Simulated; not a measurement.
# Si4Gd4Co2, PBE: a self-consistent calculation at fixed positions

Program: an electronic-structure code (development build), plane waves with its own PAW datasets. The cell matches entry 1532881 of the Crystallography Open Database, at 1.034 times its volume per atom.

## Input

Lengths are in Å, energies in eV and positions fractional. Keys for the starting density, mixing and convergence are left out.

```yaml
crystal:
  lattice:
    - [0.0, 4.208983, 0.0]
    - [5.340109, -2.104491, 0.0]
    - [-0.383986, 2.104491, -8.904395]
  atoms:
    - { symbol: Si, position: [0.3495, 0.2641, 0.5651] }
    - { symbol: Si, position: [0.6505, 0.7359, 0.4349] }
    - { symbol: Gd, position: [0.18848, 0.27187, 0.89491] }
    - { symbol: Gd, position: [0.81152, 0.72813, 0.10509] }
    - { symbol: Gd, position: [0.99928, 0.67198, 0.67342] }
    - { symbol: Gd, position: [0.00072, 0.32802, 0.32658] }
    - { symbol: Co, position: [0.2726, 0.9222, 0.377] }
    - { symbol: Co, position: [0.7274, 0.0778, 0.623] }
    - { symbol: Si, position: [0.497, 0.8693, 0.8753] }
    - { symbol: Si, position: [0.503, 0.1307, 0.1247] }
kpoints:
  mp_grid: { grid: [5, 4, 2], shift: [0.0, 0.5, 0.5] }
magnetization:
  spin_polarized: false
scf:
  occupations: { method: fermi_dirac }
  lower_state_search: "off"
hamiltonian:
  pseudopotentials: { kind: paw }
  xc: pbe
basis:
  ecutwfc: 420
```

## Result

- Free energy: -50103.2912 eV per cell, -5010.3291 eV per atom (its zero depends on the PAW datasets)
- Energy extrapolated to zero smearing: -50101.6421 eV per cell
- Valence electrons: 122
- k-points at the start of the run: 20
- Spin: not polarised

Electrons near each atom are the smooth valence density's integral over a sphere (radii in Å: Si 1.40, Gd 1.40, Co 1.39). The spheres may overlap, only waves up to 11 Å⁻¹ are summed, and the values aren't ionic charges.

| Atom | Electrons |
|---|---|
| Si 1 | 3.45 |
| Si 2 | 3.45 |
| Gd 3 | 15.87 |
| Gd 4 | 15.87 |
| Gd 5 | 15.91 |
| Gd 6 | 15.91 |
| Co 7 | 16.73 |
| Co 8 | 16.73 |
| Si 9 | 3.38 |
| Si 10 | 3.38 |

Long-wave Fourier components of the smooth valence density, as its integral over the cell times exp(-iG·r), in electrons:

| h k l | d, Å | Re | Im |
|---|---|---|---|
| 0 0 1 | 8.904 | -14.0 | 0.00 |
| 0 1 0 | 5.335 | 12.5 | 0.00 |
| 0 1 -1 | 4.666 | -17.2 | 0.00 |
| 0 1 1 | 4.492 | -8.65 | 0.00 |
| 0 0 2 | 4.452 | -5.04 | 0.00 |
| 1 0 0 | 3.837 | 24.8 | 0.00 |
| 1 -1 1 | 3.837 | 24.8 | 0.00 |
| 1 0 1 | 3.811 | -5.93 | 0.00 |
| 1 -1 0 | 3.811 | -5.93 | 0.00 |
| 0 1 -2 | 3.493 | -16.4 | 0.00 |
| 0 1 2 | 3.348 | 27.6 | 0.00 |
| 1 0 -1 | 3.292 | 2.94 | 0.00 |
| 1 -1 2 | 3.292 | 2.94 | 0.00 |
| 1 -1 -1 | 3.245 | 32.9 | 0.00 |

This state isn't known to be the ground state.
